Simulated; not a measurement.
# ZnTa2, a composed functional: a self-consistent calculation at fixed positions

Program: an electronic-structure code (development build), plane waves with its own PAW datasets. The cell is a known structure type with other elements put in, at an estimated volume. It was generated, and needn't be a real material.

## Input

Lengths are in Å, energies in eV and positions fractional. Keys for the starting density, mixing and convergence are left out.

```yaml
crystal:
  lattice:
    - [3.31958, 0.0, 0.0]
    - [-1.65979, 2.874841, 0.0]
    - [0.0, -1.916558, 5.28705]
  atoms:
    - { symbol: Zn, position: [0.0, 0.0, 0.0] }
    - { symbol: Ta, position: [0.25, 0.5, 0.75] }
    - { symbol: Ta, position: [0.75, 0.5, 0.25] }
kpoints:
  mp_grid: { grid: [4, 4, 2], shift: [0, 0, 0] }
magnetization:
  spin_polarized: false
scf:
  occupations: { method: fermi_dirac, width: 0.0349 }
hamiltonian:
  pseudopotentials: { kind: paw }
  xc: { exchange: pbesol, correlation: pbesol, exx: { coeff: 0.168 } }
basis:
  ecutwfc: 420
```

## Result

The hybrid ran on the mesh above. Its free energy and density were then corrected to a 6×7×4 mesh, by adding the change that a PBEsol run showed between the two meshes.

- Free energy: -22941.4134 eV per cell, -7647.1378 eV per atom (its zero depends on the PAW datasets)
- Valence electrons: 38
- k-points at the start of the run: 14
- Spin: not polarised

Electrons near each atom are the smooth valence density's integral over a sphere (radii in Å: Zn 1.40, Ta 1.40). The spheres may overlap, only waves up to 11 Å⁻¹ are summed, and the values aren't ionic charges.

| Atom | Electrons |
|---|---|
| Zn 1 | 13.00 |
| Ta 2 | 11.24 |
| Ta 3 | 11.24 |

Long-wave Fourier components of the smooth valence density, as its integral over the cell times exp(-iG·r), in electrons:

| h k l | d, Å | Re | Im |
|---|---|---|---|
| 0 0 1 | 5.287 | 10.6 | 0.00 |
| 0 1 -1 | 2.829 | 8.16 | 0.00 |
| 1 0 0 | 2.829 | 8.14 | 0.00 |
| 1 -1 0 | 2.829 | 8.14 | 0.00 |
| 0 1 0 | 2.703 | -3.41 | 0.00 |
| 1 0 -1 | 2.703 | -3.39 | 0.00 |
| 1 -1 1 | 2.703 | -3.39 | 0.00 |
| 0 0 2 | 2.643 | -3.13 | 0.00 |
| 0 1 -2 | 2.328 | 16.1 | 0.00 |
| 1 0 1 | 2.328 | 16.1 | 0.00 |
| 1 -1 -1 | 2.328 | 16.1 | 0.00 |
| 0 1 1 | 2.130 | 6.52 | 0.00 |
| 1 0 -2 | 2.130 | 6.51 | 0.00 |
| 1 -1 2 | 2.130 | 6.51 | 0.00 |

This state isn't known to be the ground state.
